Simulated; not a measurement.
# P8Pa6, a composed functional: a self-consistent calculation at fixed positions

Program: an electronic-structure code (development build), plane waves with its own PAW datasets. The cell matches entry 1539336 of the Crystallography Open Database, at 1.043 times its volume per atom.

## Input

Lengths are in Å, energies in eV and positions fractional. Keys for the starting density, mixing and convergence are left out.

```yaml
crystal:
  lattice:
    - [-4.179877, 4.179877, 4.179877]
    - [4.179877, -4.179877, 4.179877]
    - [4.179877, 4.179877, -4.179877]
  atoms:
    - { symbol: P, position: [0.166, 0.166, 0.166] }
    - { symbol: P, position: [0.834, 0.5, 0.0] }
    - { symbol: P, position: [0.5, 0.0, 0.334] }
    - { symbol: P, position: [0.0, 0.834, 0.5] }
    - { symbol: P, position: [0.334, 0.5, 0.0] }
    - { symbol: P, position: [0.666, 0.666, 0.666] }
    - { symbol: P, position: [0.0, 0.334, 0.5] }
    - { symbol: P, position: [0.5, 0.0, 0.834] }
    - { symbol: Pa, position: [0.25, 0.625, 0.375] }
    - { symbol: Pa, position: [0.375, 0.25, 0.625] }
    - { symbol: Pa, position: [0.75, 0.875, 0.125] }
    - { symbol: Pa, position: [0.125, 0.75, 0.875] }
    - { symbol: Pa, position: [0.625, 0.375, 0.25] }
    - { symbol: Pa, position: [0.875, 0.125, 0.75] }
kpoints:
  mp_grid: { grid: [3, 3, 3], shift: [0.0, 0.0, 0.0] }
magnetization:
  spin_polarized: false
scf:
  occupations: { method: fermi_dirac }
  lower_state_search: "off"
hamiltonian:
  pseudopotentials: { kind: paw }
  xc:
    exchange: { pbe: { weight: 1.0, kappa: 0.675, mu: 0.2435 } }
    correlation: lyp
basis:
  ecutwfc: 420
```

## Result

- Free energy: -88099.2450 eV per cell, -6292.8032 eV per atom (its zero depends on the PAW datasets)
- Energy extrapolated to zero smearing: -88098.8821 eV per cell
- Valence electrons: 118
- k-points at the start of the run: 4
- Spin: not polarised

Electrons near each atom are the smooth valence density's integral over a sphere (radii in Å: P 1.39, Pa 1.40). The spheres may overlap, only waves up to 11 Å⁻¹ are summed, and the values aren't ionic charges.

| Atom | Electrons |
|---|---|
| P 1 | 4.77 |
| P 2 | 4.77 |
| P 3 | 4.77 |
| P 4 | 4.77 |
| P 5 | 4.77 |
| P 6 | 4.77 |
| P 7 | 4.77 |
| P 8 | 4.77 |
| Pa 9 | 9.73 |
| Pa 10 | 9.73 |
| Pa 11 | 9.73 |
| Pa 12 | 9.73 |
| Pa 13 | 9.73 |
| Pa 14 | 9.73 |

Long-wave Fourier components of the smooth valence density, as the integral over the cell of the density times exp(-iG·r), in electrons:

| h k l | d, Å | Re | Im |
|---|---|---|---|
| 0 1 1 | 3.413 | 4.47 | 12.2 |
| 0 1 -2 | 3.413 | 4.47 | 12.2 |
| 1 0 1 | 3.413 | 4.47 | 12.2 |
| 1 0 -2 | 3.413 | -4.47 | -12.2 |
| 1 -2 0 | 3.413 | 4.47 | 12.2 |
| 1 -2 1 | 3.413 | -4.47 | -12.2 |
| 2 -1 0 | 3.413 | -4.47 | 12.2 |
| 2 -1 -1 | 3.413 | -4.47 | 12.2 |
| 0 2 -1 | 3.413 | -4.47 | 12.2 |
| 1 1 0 | 3.413 | 4.47 | 12.2 |
| 1 1 -2 | 3.413 | -4.47 | -12.2 |
| 2 0 -1 | 3.413 | 4.47 | -12.2 |
| 0 0 2 | 2.956 | -5.37 | 0.00 |
| 0 2 0 | 2.956 | -5.37 | 0.00 |

This state isn't known to be the ground state.
